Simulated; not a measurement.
# RhZr, a composed functional: a self-consistent calculation at fixed positions

Program: an electronic-structure code (development build), plane waves with its own PAW datasets. The cell matches entry 1523941 of the Crystallography Open Database, at 0.982 times its volume per atom.

## Input

Lengths are in Å, energies in eV and positions fractional. Keys for the starting density, mixing and convergence are left out.

```yaml
crystal:
  lattice:
    - [3.235602, 0.0, 0.0]
    - [0.0, 3.235602, 0.0]
    - [0.0, 0.0, 3.235602]
  atoms:
    - { symbol: Rh, position: [0.0, 0.0, 0.0] }
    - { symbol: Zr, position: [0.5, 0.5, 0.5] }
kpoints:
  mp_grid: { grid: [4, 4, 4], shift: [0, 0, 0] }
magnetization:
  spin_polarized: false
scf:
  occupations: { method: gaussian, width: 0.2273 }
hamiltonian:
  pseudopotentials: { kind: paw }
  xc:
    exchange: pbe
    correlation: pbe
    exx: { coeff: 0.172, omega: 0.279 }
basis:
  ecutwfc: 420
```

## Result

The hybrid ran on the mesh above. Its free energy and density were then corrected to a 6×6×6 mesh, by adding the change that a PBE run showed between the two meshes.

- Free energy: -10591.1936 eV per cell, -5295.5968 eV per atom (its zero depends on the PAW datasets)
- Valence electrons: 29
- k-points at the start of the run: 10
- Spin: not polarised

Electrons near each atom are the smooth valence density's integral over a sphere (radii in Å: Rh 1.40, Zr 1.40). The spheres may overlap, only waves up to 11 Å⁻¹ are summed, and the values aren't ionic charges.

| Atom | Electrons |
|---|---|
| Rh 1 | 16.48 |
| Zr 2 | 10.14 |

Long-wave Fourier components of the smooth valence density, as its integral over the cell times exp(-iG·r), in electrons:

| h k l | d, Å | Re | Im |
|---|---|---|---|
| 0 0 1 | 3.236 | 5.02 | 0.00 |
| 0 1 0 | 3.236 | 5.02 | 0.00 |
| 1 0 0 | 3.236 | 5.02 | 0.00 |
| 0 1 1 | 2.288 | 12.0 | 0.00 |
| 0 1 -1 | 2.288 | 12.0 | 0.00 |
| 1 0 1 | 2.288 | 12.0 | 0.00 |
| 1 0 -1 | 2.288 | 12.0 | 0.00 |
| 1 1 0 | 2.288 | 12.0 | 0.00 |
| 1 -1 0 | 2.288 | 12.0 | 0.00 |
| 1 1 1 | 1.868 | 3.13 | 0.00 |
| 1 1 -1 | 1.868 | 3.13 | 0.00 |
| 1 -1 1 | 1.868 | 3.13 | 0.00 |
| 1 -1 -1 | 1.868 | 3.13 | 0.00 |
| 0 0 2 | 1.618 | 6.31 | 0.00 |

This state isn't known to be the ground state.
